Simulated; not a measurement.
# Na2Ge2Au2, a composed functional: a self-consistent calculation at fixed positions

Program: an electronic-structure code (development build), plane waves with its own PAW datasets. The cell is strained, with displaced atoms. It was generated, and needn't be a real material.

## Input

Lengths are in Å, energies in eV and positions fractional. Keys for the starting density, mixing and convergence are left out.

```yaml
crystal:
  lattice:
    - [-2.214091, 3.643468, 3.774863]
    - [4.443439, 0.003416, 0.005675]
    - [2.219682, 3.665009, -3.792283]
  atoms:
    - { symbol: Na, position: [0.599025, 0.601241, 0.412814] }
    - { symbol: Na, position: [0.222982, 0.722745, 0.773392] }
    - { symbol: Ge, position: [0.653033, 0.325864, 0.002244] }
    - { symbol: Ge, position: [0.994045, 0.317441, 0.350828] }
    - { symbol: Au, position: [0.197112, 0.999056, 0.204519] }
    - { symbol: Au, position: [0.803708, 0.005056, 0.796083] }
kpoints:
  mp_grid: { grid: [4, 5, 4], shift: [0.5, 0.5, 0.5] }
magnetization:
  spin_polarized: false
scf:
  occupations: { method: fermi_dirac, width: 0.0212 }
  lower_state_search: "off"
hamiltonian:
  pseudopotentials: { kind: paw }
  xc: { exchange: { rpw86: 0.82, rpbe: 0.18 }, correlation: pbe }
basis:
  ecutwfc: 420
```

## Result

- Free energy: -38068.3010 eV per cell, -6344.7168 eV per atom (its zero depends on the PAW datasets)
- Energy extrapolated to zero smearing: -38068.3000 eV per cell
- Valence electrons: 84
- k-points at the start of the run: 40
- Spin: not polarised

Electrons near each atom are the smooth valence density's integral over a sphere (radii in Å: Na 1.40, Ge 1.40, Au 1.40). The spheres may overlap, only waves up to 11 Å⁻¹ are summed, and the values aren't ionic charges.

| Atom | Electrons |
|---|---|
| Na 1 | 8.33 |
| Na 2 | 8.32 |
| Ge 3 | 12.95 |
| Ge 4 | 12.99 |
| Au 5 | 17.91 |
| Au 6 | 17.92 |

Long-wave Fourier components of the smooth valence density, as its integral over the cell times exp(-iG·r), in electrons:

| h k l | d, Å | Re | Im |
|---|---|---|---|
| 0 0 1 | 5.271 | 8.49 | -6.29 |
| 1 0 0 | 5.246 | 10.7 | 7.21 |
| 0 1 0 | 3.837 | 11.4 | -8.55 |
| 1 -1 -1 | 3.828 | 10.7 | -8.20 |
| 0 1 1 | 3.799 | -2.15 | -1.06 |
| 1 -1 0 | 3.794 | -1.31 | 0.32 |
| 1 0 -1 | 3.786 | 10.6 | 8.37 |
| 1 0 1 | 3.654 | -19.9 | -0.27 |
| 0 1 -1 | 2.686 | 18.8 | -10.2 |
| 1 -1 -2 | 2.682 | 19.3 | -10.4 |
| 1 1 0 | 2.682 | 20.7 | -11.2 |
| 2 -1 -1 | 2.674 | 21.1 | -10.7 |
| 0 1 2 | 2.648 | -19.0 | -17.6 |
| 1 -1 1 | 2.647 | -18.7 | -19.1 |

This state isn't known to be the ground state.
